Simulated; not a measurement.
# ThS, a composed functional: a self-consistent calculation at fixed positions

Program: an electronic-structure code (development build), plane waves with its own PAW datasets. The cell is strained, with displaced atoms. It was generated, and needn't be a real material.

## Input

Lengths are in Å, energies in eV and positions fractional. Keys for the starting density, mixing and convergence are left out.

```yaml
crystal:
  lattice:
    - [0.032546, 2.868367, 2.737061]
    - [2.891487, 0.001698, 2.767909]
    - [2.900204, 2.907933, -0.00702]
  atoms:
    - { symbol: Th, position: [0.967228, 0.002077, 0.043025] }
    - { symbol: S, position: [0.476525, 0.454835, 0.541976] }
kpoints:
  mp_grid: { grid: [3, 3, 3], shift: [0, 0, 0] }
magnetization:
  spin_polarized: false
scf:
  occupations: { method: fermi_dirac, width: 0.0522 }
hamiltonian:
  pseudopotentials: { kind: paw }
  xc: { exchange: pbesol, correlation: pbesol, exx: { coeff: 0.08 } }
basis:
  ecutwfc: 420
```

## Result

The hybrid ran on the mesh above. Its free energy and density were then corrected to a 6×6×6 mesh, by adding the change that a PBEsol run showed between the two meshes.

- Free energy: -13961.8023 eV per cell, -6980.9012 eV per atom (its zero depends on the PAW datasets)
- Valence electrons: 18
- k-points at the start of the run: 14
- Spin: not polarised

Electrons near each atom are the smooth valence density's integral over a sphere (radii in Å: Th 1.40, S 1.32). The spheres may overlap, only waves up to 11 Å⁻¹ are summed, and the values aren't ionic charges.

| Atom | Electrons |
|---|---|
| Th 1 | 8.64 |
| S 2 | 5.62 |

Long-wave Fourier components of the smooth valence density, as its integral over the cell times exp(-iG·r), in electrons:

| h k l | d, Å | Re | Im |
|---|---|---|---|
| 0 0 1 | 3.299 | 1.45 | -0.42 |
| 1 1 1 | 3.288 | 1.53 | -0.89 |
| 0 1 0 | 3.287 | 1.64 | -0.94 |
| 1 0 0 | 3.239 | 1.38 | 0.47 |
| 1 0 1 | 2.887 | 5.94 | -0.51 |
| 0 1 1 | 2.879 | 5.78 | -0.93 |
| 1 1 0 | 2.756 | 5.02 | 1.51 |
| 1 1 2 | 2.054 | 2.05 | -0.49 |
| 1 -1 0 | 2.024 | 1.95 | 0.11 |
| 0 1 -1 | 2.007 | 1.72 | 0.71 |
| 1 2 1 | 2.000 | 1.75 | 0.29 |
| 1 0 -1 | 1.982 | 1.58 | 0.76 |
| 2 1 1 | 1.980 | 1.71 | 0.38 |
| 1 0 2 | 1.745 | 0.06 | -0.01 |

This state isn't known to be the ground state.
